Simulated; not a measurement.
# VNi3, a composed functional: a self-consistent calculation at fixed positions

Program: an electronic-structure code (development build), plane waves with its own PAW datasets. The cell is a known structure type with other elements put in, at an estimated volume. It was generated, and needn't be a real material.

## Input

Lengths are in Å, energies in eV and positions fractional. Keys for the starting density, mixing and convergence are left out.

```yaml
crystal:
  lattice:
    - [0.0, 3.590783, 0.0]
    - [3.590783, 0.0, 0.0]
    - [1.795392, 1.795392, -3.675097]
  atoms:
    - { symbol: V, position: [0.0, 0.0, 0.0] }
    - { symbol: Ni, position: [0.5, 0.5, 0.0] }
    - { symbol: Ni, position: [0.75, 0.25, 0.5] }
    - { symbol: Ni, position: [0.25, 0.75, 0.5] }
kpoints:
  mp_grid: { grid: [4, 4, 3], shift: [0, 0, 0] }
magnetization:
  spin_polarized: false
scf:
  occupations: { method: fermi_dirac }
hamiltonian:
  pseudopotentials: { kind: paw }
  xc:
    exchange: pbe
    correlation: pbe
    exx: { coeff: 0.158, omega: 0.312 }
basis:
  ecutwfc: 420
```

## Result

The hybrid ran on the mesh above. Its free energy and density were then corrected to a 6×6×5 mesh, by adding the change that a PBE run showed between the two meshes.

- Free energy: -20427.2099 eV per cell, -5106.8025 eV per atom (its zero depends on the PAW datasets)
- Valence electrons: 67
- k-points at the start of the run: 17
- Spin: not polarised

Electrons near each atom are the smooth valence density's integral over a sphere (radii in Å: V 1.40, Ni 1.38). The spheres may overlap, only waves up to 11 Å⁻¹ are summed, and the values aren't ionic charges.

| Atom | Electrons |
|---|---|
| V 1 | 12.30 |
| Ni 2 | 17.93 |
| Ni 3 | 17.89 |
| Ni 4 | 17.89 |

Long-wave Fourier components of the smooth valence density, as its integral over the cell times exp(-iG·r), in electrons:

| h k l | d, Å | Re | Im |
|---|---|---|---|
| 0 0 1 | 3.675 | -5.43 | 0.00 |
| 0 1 0 | 3.226 | -5.43 | 0.00 |
| 1 0 0 | 3.226 | -5.43 | 0.00 |
| 0 1 1 | 3.226 | -5.43 | 0.00 |
| 1 0 1 | 3.226 | -5.43 | 0.00 |
| 1 1 1 | 2.539 | -5.26 | 0.00 |
| 1 -1 0 | 2.539 | -5.26 | 0.00 |
| 1 -1 1 | 2.089 | 38.4 | 0.00 |
| 1 1 0 | 2.089 | 38.4 | 0.00 |
| 1 -1 -1 | 2.089 | 38.4 | 0.00 |
| 1 1 2 | 2.089 | 38.4 | 0.00 |
| 0 1 2 | 2.024 | -4.89 | 0.00 |
| 0 1 -1 | 2.024 | -4.89 | 0.00 |
| 1 0 2 | 2.024 | -4.89 | 0.00 |

This state isn't known to be the ground state.
